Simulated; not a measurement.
# Y2H4, r2SCAN: a self-consistent calculation at fixed positions

Program: an electronic-structure code (development build), plane waves with its own PAW datasets. The cell is strained, with displaced atoms. It was generated, and needn't be a real material.

## Input

Lengths are in Å, energies in eV and positions fractional. Keys for the starting density, mixing and convergence are left out.

```yaml
crystal:
  lattice:
    - [-2.56878, 5.126078, 2.62464]
    - [2.554524, 0.030541, 2.549302]
    - [2.596617, 2.582733, -0.011551]
  atoms:
    - { symbol: "Y", position: [0.0235, 0.994773, 0.986059] }
    - { symbol: "Y", position: [0.580014, 0.466962, 0.987875] }
    - { symbol: H, position: [0.118458, 0.362544, 0.273738] }
    - { symbol: H, position: [0.611661, 0.892069, 0.308822] }
    - { symbol: H, position: [0.367241, 0.14948, 0.707229] }
    - { symbol: H, position: [0.849535, 0.623952, 0.785014] }
kpoints:
  mp_grid: { grid: [3, 6, 6], shift: [0.0, 0.0, 0.5] }
magnetization:
  spin_polarized: false
scf:
  occupations: { method: fermi_dirac }
  lower_state_search: "off"
hamiltonian:
  pseudopotentials: { kind: paw }
  xc: r2scan
basis:
  ecutwfc: 500
```

## Result

- Free energy: -7785.7191 eV per cell, -1297.6198 eV per atom (its zero depends on the PAW datasets)
- Energy extrapolated to zero smearing: -7785.7005 eV per cell
- Valence electrons: 26
- k-points at the start of the run: 54
- Spin: not polarised

Electrons near each atom are the smooth valence density's integral over a sphere (radii in Å: Y 1.40, H 0.66). The spheres may overlap, only waves up to 11 Å⁻¹ are summed, and the values aren't ionic charges.

| Atom | Electrons |
|---|---|
| Y 1 | 8.94 |
| Y 2 | 9.20 |
| H 3 | 0.71 |
| H 4 | 0.76 |
| H 5 | 0.69 |
| H 6 | 0.82 |

Long-wave Fourier components of the smooth valence density, as the integral over the cell of the density times exp(-iG·r), in electrons:

| h k l | d, Å | Re | Im |
|---|---|---|---|
| 1 0 0 | 5.972 | 0.88 | 3.03 |
| 0 1 1 | 3.106 | -0.33 | -0.77 |
| 1 0 1 | 3.104 | 0.70 | 2.00 |
| 0 1 0 | 3.075 | 0.10 | -1.20 |
| 0 0 1 | 2.993 | 9.95 | 0.86 |
| 2 0 0 | 2.986 | 7.60 | -5.85 |
| 1 1 1 | 2.975 | 10.7 | -1.30 |
| 1 -1 0 | 2.928 | 9.00 | -4.18 |
| 1 -1 -1 | 2.579 | 4.73 | -4.97 |
| 1 1 0 | 2.574 | 5.77 | -1.89 |
| 2 0 1 | 2.565 | 4.17 | -4.55 |
| 1 0 -1 | 2.386 | 0.92 | 1.38 |
| 2 1 1 | 2.368 | 0.71 | 1.92 |
| 2 -1 0 | 2.334 | 2.33 | 2.17 |

This state isn't known to be the ground state.
